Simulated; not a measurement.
# O2Cu2K2, PBE +U: a self-consistent calculation at fixed positions

Program: an electronic-structure code (development build), plane waves with its own PAW datasets. The cell is a known structure type with other elements put in, at an estimated volume. It was generated, and needn't be a real material.

## Input

Lengths are in Å, energies in eV and positions fractional. Keys for the starting density, mixing and convergence are left out.

```yaml
crystal:
  lattice:
    - [5.51078034, 0.0, 0.0]
    - [2.75538968, -4.78211274, 0.0]
    - [0.0, 0.0, -4.75128453]
  atoms:
    - { symbol: O, position: [0.8739, 0.2522, 0.75] }
    - { symbol: O, position: [0.1261, 0.7478, 0.25] }
    - { symbol: Cu, position: [0.0, 0.0, 0.0] }
    - { symbol: Cu, position: [0.0, 0.0, 0.5] }
    - { symbol: K, position: [0.3285, 0.343, 0.75] }
    - { symbol: K, position: [0.6715, 0.657, 0.25] }
kpoints:
  mp_grid: { grid: [4, 4, 4], shift: [0.0, 0.5, 0.5] }
magnetization:
  spin_polarized: true
scf:
  occupations: { method: cold, width: 0.1025 }
hamiltonian:
  pseudopotentials: { kind: paw }
  xc: pbe
  hubbard:
    projectors: all-electron-ortho-atomic
    sites:
      - { species: Cu, l: d, u_eff: 3.68 }
      - { species: O, l: p, u_eff: 0.0 }
    v: [{ species: [Cu, O], l: [d, p], v: 1.06, r_cut: 2.031 }]
basis:
  ecutwfc: 420
```

## Result

- Free energy: -17459.6732 eV per cell, -2909.9455 eV per atom (its zero depends on the PAW datasets)
- Energy extrapolated to zero smearing: -17459.6732 eV per cell
- Valence electrons: 68
- k-points at the start of the run: 12
- Spin: collinear, with every site's spin moment under 0.01 μB

Electrons near each atom are the smooth valence density's integral over a sphere (radii in Å: O 0.95, Cu 1.40, K 1.40). The spheres may overlap, only waves up to 11 Å⁻¹ are summed, and the values aren't ionic charges.

| Atom | Electrons |
|---|---|
| O 1 | 5.82 |
| O 2 | 5.82 |
| Cu 3 | 20.11 |
| Cu 4 | 20.11 |
| K 5 | 7.82 |
| K 6 | 7.82 |

Long-wave Fourier components of the smooth valence density, as the integral over the cell of the density times exp(-iG·r), in electrons:

| h k l | d, Å | Re | Im |
|---|---|---|---|
| 0 1 0 | 4.782 | 26.0 | 0.00 |
| 1 0 0 | 4.775 | 35.2 | 0.00 |
| 1 1 0 | 4.775 | 35.2 | 0.00 |
| 0 1 1 | 3.370 | 19.0 | 0.00 |
| 0 1 -1 | 3.370 | -19.0 | 0.00 |
| 1 0 1 | 3.368 | 2.93 | 0.00 |
| 1 0 -1 | 3.368 | -2.93 | 0.00 |
| 1 1 1 | 3.368 | -2.93 | 0.00 |
| 1 1 -1 | 3.368 | 2.93 | 0.00 |
| 1 2 0 | 2.760 | 31.0 | 0.00 |
| 1 -1 0 | 2.760 | 31.0 | 0.00 |
| 2 1 0 | 2.755 | 45.5 | 0.00 |
| 0 2 0 | 2.391 | 15.2 | 0.00 |
| 2 0 0 | 2.387 | 21.1 | 0.00 |

This state isn't known to be the ground state.
